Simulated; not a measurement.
# Cr2Se2, PBE: a self-consistent calculation at fixed positions

Program: an electronic-structure code (development build), plane waves with its own PAW datasets. The cell is a known structure type with other elements put in, at an estimated volume. It was generated, and needn't be a real material.

## Input

Lengths are in Å, energies in eV and positions fractional. Keys for the starting density, mixing and convergence are left out.

```yaml
crystal:
  lattice:
    - [0.0, 2.712402, 2.712402]
    - [5.424804, 0.0, 5.424804]
    - [2.712402, 2.712402, 0.0]
  atoms:
    - { symbol: Cr, position: [0.0, 0.0, 0.0], spin: 2.44, spin_axis: [0.33081, -0.9288, 0.16703] }
    - { symbol: Se, position: [0.5, 0.25, 0.5] }
    - { symbol: Cr, position: [0.0, 0.5, 0.0], spin: 2.44, spin_axis: [0.94413, 0.19232, 0.26764] }
    - { symbol: Se, position: [0.5, 0.75, 0.5] }
kpoints:
  mp_grid: { grid: [6, 3, 6], shift: [0.0, 0.5, 0.0] }
magnetization:
  noncollinear: true
  spin_orbit: false
scf:
  occupations: { method: fermi_dirac, width: 0.0258 }
hamiltonian:
  pseudopotentials: { kind: paw }
  xc: pbe
basis:
  ecutwfc: 420
```

## Result

The moments were held by a constraint that the input above leaves out: spin_locking {"lock_directions": true}.

- Free energy: -17694.5443 eV per cell, -4423.6361 eV per atom (its zero depends on the PAW datasets)
- Energy extrapolated to zero smearing: -17694.5420 eV per cell
- Valence electrons: 60
- k-points at the start of the run: 108 (the crystal's symmetry wasn't imposed)
- Spin: spinor wavefunctions
- Total spin moment of the cell: about (5.0, -2.9, 1.7) μB

Electrons near each atom are the smooth valence density's integral over a sphere (radii in Å: Cr 1.40, Se 1.40). The spheres may overlap, only waves up to 11 Å⁻¹ are summed, and the values aren't ionic charges. The spin moments are the program's own, under a smooth weight round each atom that overlaps its neighbours', so an atom can show some of a neighbour's spin and they needn't add up to the total.

| Atom | Electrons | Spin moment (x, y, z), μB |
|---|---|---|
| Cr 1 | 12.98 | 1.10, -3.09, 0.56 |
| Se 2 | 15.11 | -0.01, 0.01, 0.00 |
| Cr 3 | 12.98 | 3.15, 0.64, 0.89 |
| Se 4 | 15.11 | -0.01, 0.01, 0.00 |

Long-wave Fourier components of the smooth valence density, as the integral over the cell of the density times exp(-iG·r), in electrons:

| h k l | d, Å | Re | Im |
|---|---|---|---|
| 0 0 1 | 3.132 | -3.15 | 0.00 |
| 0 2 0 | 3.132 | -3.13 | 0.00 |
| 1 0 0 | 3.132 | -3.15 | 0.00 |
| 1 2 1 | 3.132 | -3.15 | 0.00 |
| 0 2 1 | 2.712 | 37.8 | 0.00 |
| 1 0 1 | 2.712 | 37.8 | 0.00 |
| 1 2 0 | 2.712 | 37.8 | 0.00 |
| 0 2 -1 | 1.918 | 27.7 | 0.00 |
| 1 0 -1 | 1.918 | 27.7 | 0.00 |
| 1 2 2 | 1.918 | 27.7 | 0.00 |
| 1 4 1 | 1.918 | 27.7 | 0.00 |
| 1 -2 0 | 1.918 | 27.7 | 0.00 |
| 2 2 1 | 1.918 | 27.7 | 0.00 |
| 0 2 2 | 1.636 | -1.97 | 0.00 |
